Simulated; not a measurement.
# Al2Se4Hg, r2SCAN with spin-orbit coupling: a self-consistent calculation at fixed positions

Program: an electronic-structure code (development build), plane waves with its own PAW datasets. The cell is a known structure type with other elements put in, at an estimated volume. It was generated, and needn't be a real material.

## Input

Lengths are in Å, energies in eV and positions fractional. Keys for the starting density, mixing and convergence are left out.

```yaml
crystal:
  lattice:
    - [0.0, 5.642631, 0.0]
    - [5.642631, 0.0, 0.0]
    - [2.821316, 2.821316, -5.690562]
  atoms:
    - { symbol: Al, position: [0.75, 0.25, 0.5] }
    - { symbol: Se, position: [0.375, 0.375, 0.75] }
    - { symbol: Se, position: [0.625, 0.125, 0.25] }
    - { symbol: Se, position: [0.875, 0.875, 0.75] }
    - { symbol: Se, position: [0.125, 0.625, 0.25] }
    - { symbol: Hg, position: [0.0, 0.0, 0.0] }
    - { symbol: Al, position: [0.5, 0.5, 0.0] }
kpoints:
  mp_grid: { grid: [4, 4, 3], shift: [0.0, 0.0, 0.5] }
magnetization:
  noncollinear: true
  spin_orbit: true
scf:
  occupations: { method: fermi_dirac }
hamiltonian:
  pseudopotentials: { kind: paw_fr }
  xc: r2scan
basis:
  ecutwfc: 500
```

## Result

- Free energy: -36787.6803 eV per cell, -5255.3829 eV per atom (its zero depends on the PAW datasets)
- Energy extrapolated to zero smearing: -36787.6803 eV per cell
- Valence electrons: 90
- k-points at the start of the run: 26
- Spin: spinor wavefunctions, with every site's spin moment under 0.01 μB

Electrons near each atom are the smooth valence density's integral over a sphere (radii in Å: Al 1.40, Se 1.40, Hg 1.40). The spheres may overlap, only waves up to 11 Å⁻¹ are summed, and the values aren't ionic charges.

| Atom | Electrons |
|---|---|
| Al 1 | 2.11 |
| Se 2 | 15.16 |
| Se 3 | 15.16 |
| Se 4 | 15.16 |
| Se 5 | 15.16 |
| Hg 6 | 18.92 |
| Al 7 | 2.10 |

Long-wave Fourier components of the smooth valence density, as its integral over the cell times exp(-iG·r), in electrons:

| h k l | d, Å | Re | Im |
|---|---|---|---|
| 0 0 1 | 5.691 | 17.2 | 0.00 |
| 0 1 0 | 5.055 | 15.1 | -1.47 |
| 1 0 0 | 5.055 | 15.1 | 1.47 |
| 0 1 1 | 5.055 | 15.1 | 1.47 |
| 1 0 1 | 5.055 | 15.1 | -1.47 |
| 1 1 1 | 3.990 | 14.9 | 0.00 |
| 1 -1 0 | 3.990 | 14.9 | 0.00 |
| 1 1 0 | 3.267 | 14.6 | 46.1 |
| 1 1 2 | 3.267 | 14.6 | -46.1 |
| 1 -1 1 | 3.267 | 14.6 | 46.1 |
| 1 -1 -1 | 3.267 | 14.6 | -46.1 |
| 0 1 -1 | 3.148 | 12.5 | 0.35 |
| 1 0 -1 | 3.148 | 12.5 | -0.35 |
| 0 1 2 | 3.148 | 12.5 | -0.35 |

This state isn't known to be the ground state.
